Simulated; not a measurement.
# CoI2O2H4, r2SCAN: a self-consistent calculation at fixed positions

Program: an electronic-structure code (development build), plane waves with its own PAW datasets. The cell is a known structure type with other elements put in, then strained and with its atoms displaced. It was generated, and needn't be a real material.

## Input

Lengths are in Å, energies in eV and positions fractional. Keys for the starting density, mixing and convergence are left out.

```yaml
crystal:
  lattice:
    - [4.045006, 4.796543, -0.057469]
    - [4.034951, -4.788016, 0.076532]
    - [0.519106, 0.056263, -3.979479]
  atoms:
    - { symbol: Co, position: [0.979602, 0.016289, 0.003236], spin: 3.0 }
    - { symbol: I, position: [0.242752, 0.250841, 0.445983] }
    - { symbol: I, position: [0.761078, 0.764993, 0.56574] }
    - { symbol: O, position: [0.220476, 0.76701, 0.984367] }
    - { symbol: O, position: [0.782494, 0.247866, 0.978796] }
    - { symbol: H, position: [0.399176, 0.790652, 0.85833] }
    - { symbol: H, position: [0.212883, 0.60319, 0.140371] }
    - { symbol: H, position: [0.607532, 0.21128, 0.170159] }
    - { symbol: H, position: [0.802082, 0.406967, 0.850237] }
kpoints:
  mp_grid: { grid: [3, 3, 5], shift: [0.5, 0.0, 0.5] }
magnetization:
  spin_polarized: true
scf:
  occupations: { method: fermi_dirac, width: 0.0532 }
hamiltonian:
  pseudopotentials: { kind: paw }
  xc: r2scan
basis:
  ecutwfc: 500
```

## Result

- Free energy: -21387.9425 eV per cell, -2376.4381 eV per atom (its zero depends on the PAW datasets)
- Energy extrapolated to zero smearing: -21387.9425 eV per cell
- Valence electrons: 67
- k-points at the start of the run: 23
- Spin: collinear
- Total spin moment of the cell: about 3.0 μB

Electrons near each atom are the smooth valence density's integral over a sphere (radii in Å: Co 1.39, I 1.40, O 0.95, H 0.66). The spheres may overlap, only waves up to 11 Å⁻¹ are summed, and the values aren't ionic charges. The spin moments are the program's own, from other spheres that don't overlap.

| Atom | Electrons | Spin moment, μB |
|---|---|---|
| Co 1 | 15.97 | 2.48 |
| I 2 | 15.11 | 0.07 |
| I 3 | 15.14 | 0.07 |
| O 4 | 5.70 | 0.02 |
| O 5 | 5.75 | 0.03 |
| H 6 | 0.67 | 0.00 |
| H 7 | 0.67 | 0.00 |
| H 8 | 0.56 | 0.00 |
| H 9 | 0.80 | 0.00 |

Long-wave Fourier components of the smooth valence density, as its integral over the cell times exp(-iG·r), in electrons:

| h k l | d, Å | Re | Im |
|---|---|---|---|
| 0 1 0 | 6.152 | 16.5 | -1.59 |
| 1 0 0 | 6.143 | 18.4 | 1.87 |
| 1 -1 0 | 4.791 | 28.6 | 4.03 |
| 1 1 0 | 4.007 | 0.38 | 1.29 |
| 0 0 1 | 3.979 | 2.50 | 1.72 |
| 1 0 1 | 3.531 | 4.70 | 2.06 |
| 0 1 1 | 3.470 | 3.85 | -0.70 |
| 0 1 -1 | 3.226 | 20.2 | -1.09 |
| 1 0 -1 | 3.177 | 21.2 | 1.68 |
| 1 -1 1 | 3.104 | -16.7 | 1.37 |
| 0 2 0 | 3.076 | -17.8 | 0.33 |
| 2 0 0 | 3.071 | -17.4 | 3.92 |
| 1 1 1 | 3.022 | 41.0 | -1.32 |
| 1 -1 -1 | 3.020 | -16.4 | 2.43 |

This state isn't known to be the ground state.
